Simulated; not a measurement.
# Sn8Pt4, BLYP: a self-consistent calculation at fixed positions

Program: an electronic-structure code (development build), plane waves with its own PAW datasets. The cell is a known structure type with other elements put in, then strained and with its atoms displaced. It was generated, and needn't be a real material.

## Input

Lengths are in Å, energies in eV and positions fractional. Keys for the starting density, mixing and convergence are left out.

```yaml
crystal:
  lattice:
    - [-4.875303, -0.107608, 2.679628]
    - [-0.064935, -0.02353, 5.24367]
    - [0.149453, 9.354043, 2.582085]
  atoms:
    - { symbol: Sn, position: [0.762459, 0.535412, 0.428526] }
    - { symbol: Sn, position: [0.752707, 0.716392, 0.068344] }
    - { symbol: Sn, position: [0.247264, 0.468594, 0.574173] }
    - { symbol: Sn, position: [0.237313, 0.286097, 0.935441] }
    - { symbol: Sn, position: [0.066833, 0.982328, 0.258126] }
    - { symbol: Sn, position: [0.419684, 0.298828, 0.248275] }
    - { symbol: Sn, position: [0.928936, 0.032991, 0.750215] }
    - { symbol: Sn, position: [0.580059, 0.699611, 0.754724] }
    - { symbol: Pt, position: [0.745118, 0.229633, 0.981283] }
    - { symbol: Pt, position: [0.739619, 0.007793, 0.511747] }
    - { symbol: Pt, position: [0.225987, 0.760873, 0.002501] }
    - { symbol: Pt, position: [0.253215, 0.002741, 0.487925] }
kpoints:
  mp_grid: { grid: [4, 4, 2], shift: [0.5, 0.5, 0.5] }
magnetization:
  spin_polarized: false
scf:
  occupations: { method: gaussian, width: 0.1679 }
  lower_state_search: "off"
hamiltonian:
  pseudopotentials: { kind: paw }
  xc: blyp
basis:
  ecutwfc: 420
```

## Result

- Free energy: -98518.3594 eV per cell, -8209.8633 eV per atom (its zero depends on the PAW datasets)
- Energy extrapolated to zero smearing: -98518.3237 eV per cell
- Valence electrons: 184
- k-points at the start of the run: 16
- Spin: not polarised

Electrons near each atom are the smooth valence density's integral over a sphere (radii in Å: Sn 1.40, Pt 1.40). The spheres may overlap, only waves up to 11 Å⁻¹ are summed, and the values aren't ionic charges.

| Atom | Electrons |
|---|---|
| Sn 1 | 12.41 |
| Sn 2 | 12.42 |
| Sn 3 | 12.40 |
| Sn 4 | 12.43 |
| Sn 5 | 12.37 |
| Sn 6 | 12.34 |
| Sn 7 | 12.43 |
| Sn 8 | 12.37 |
| Pt 9 | 17.34 |
| Pt 10 | 17.25 |
| Pt 11 | 17.30 |
| Pt 12 | 17.28 |

Long-wave Fourier components of the smooth valence density, as its integral over the cell times exp(-iG·r), in electrons:

| h k l | d, Å | Re | Im |
|---|---|---|---|
| 0 0 1 | 9.360 | 0.29 | 1.62 |
| 1 0 0 | 4.839 | 3.32 | 0.38 |
| 0 0 2 | 4.680 | 41.6 | 3.95 |
| 1 1 0 | 4.547 | 17.6 | 2.46 |
| 1 1 1 | 4.492 | 16.2 | 5.13 |
| 0 1 1 | 4.446 | -16.3 | 0.64 |
| 0 1 0 | 4.422 | 20.1 | -1.60 |
| 1 0 -1 | 4.369 | 7.16 | 0.54 |
| 1 0 1 | 4.232 | -2.98 | 0.01 |
| 1 1 -1 | 3.779 | 10.9 | 0.45 |
| 0 1 2 | 3.704 | 13.9 | 1.91 |
| 1 1 2 | 3.687 | 10.8 | 6.37 |
| 0 1 -1 | 3.664 | -6.59 | 1.08 |
| 1 0 -2 | 3.432 | 1.52 | -1.83 |

This state isn't known to be the ground state.
